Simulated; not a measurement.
# Pd2O2, r2SCAN +U: a self-consistent calculation at fixed positions

Program: an electronic-structure code (development build), plane waves with its own PAW datasets. The cell is a known structure type with other elements put in, at an estimated volume. It was generated, and needn't be a real material.

## Input

Lengths are in Å, energies in eV and positions fractional. Keys for the starting density, mixing and convergence are left out.

```yaml
crystal:
  lattice:
    - [2.25192257, 2.25192257, 0.0]
    - [-2.25192257, 2.25192257, 0.0]
    - [0.0, 0.0, 4.50384513]
  atoms:
    - { symbol: Pd, position: [0.0, 0.0, 0.0], spin: 2.0 }
    - { symbol: Pd, position: [0.5, 0.5, 0.5], spin: 2.0 }
    - { symbol: O, position: [0.0, 0.0, 0.5] }
    - { symbol: O, position: [0.5, 0.5, 0.0] }
kpoints:
  mp_grid: { grid: [6, 6, 4], shift: [0.0, 0.0, 0.0] }
magnetization:
  spin_polarized: true
scf:
  occupations: { method: fermi_dirac }
hamiltonian:
  pseudopotentials: { kind: paw }
  xc: r2scan
  hubbard:
    projectors: all-electron-ortho-atomic
    sites: [{ species: Pd, l: d, u_eff: 3.04 }]
basis:
  ecutwfc: 500
```

## Result

- Free energy: -15101.6665 eV per cell, -3775.4166 eV per atom (its zero depends on the PAW datasets)
- Energy extrapolated to zero smearing: -15101.6460 eV per cell
- Valence electrons: 48
- k-points at the start of the run: 30
- Spin: collinear
- Total spin moment of the cell: about 3.6 μB

Electrons near each atom are the smooth valence density's integral over a sphere (radii in Å: Pd 1.40, O 0.95). The spheres may overlap, only waves up to 11 Å⁻¹ are summed, and the values aren't ionic charges. The spin moments are the program's own, from other spheres that don't overlap.

| Atom | Electrons | Spin moment, μB |
|---|---|---|
| Pd 1 | 17.06 | 1.25 |
| Pd 2 | 17.06 | 1.25 |
| O 3 | 5.64 | 0.43 |
| O 4 | 5.64 | 0.43 |

Long-wave Fourier components of the smooth valence density, as the integral over the cell of the density times exp(-iG·r), in electrons:

| h k l | d, Å | Re | Im |
|---|---|---|---|
| 0 1 1 | 2.600 | 12.4 | 0.00 |
| 0 1 -1 | 2.600 | 12.4 | 0.00 |
| 1 0 1 | 2.600 | 12.4 | 0.00 |
| 1 0 -1 | 2.600 | 12.4 | 0.00 |
| 1 1 0 | 2.252 | 24.4 | 0.00 |
| 1 -1 0 | 2.252 | 24.4 | 0.00 |
| 0 0 2 | 2.252 | 24.4 | 0.00 |
| 0 2 0 | 1.592 | 13.9 | 0.00 |
| 2 0 0 | 1.592 | 13.9 | 0.00 |
| 1 1 2 | 1.592 | 13.9 | 0.00 |
| 1 1 -2 | 1.592 | 13.9 | 0.00 |
| 1 -1 2 | 1.592 | 13.9 | 0.00 |
| 1 -1 -2 | 1.592 | 13.9 | 0.00 |
| 1 2 1 | 1.358 | 3.63 | 0.00 |

This state isn't known to be the ground state.
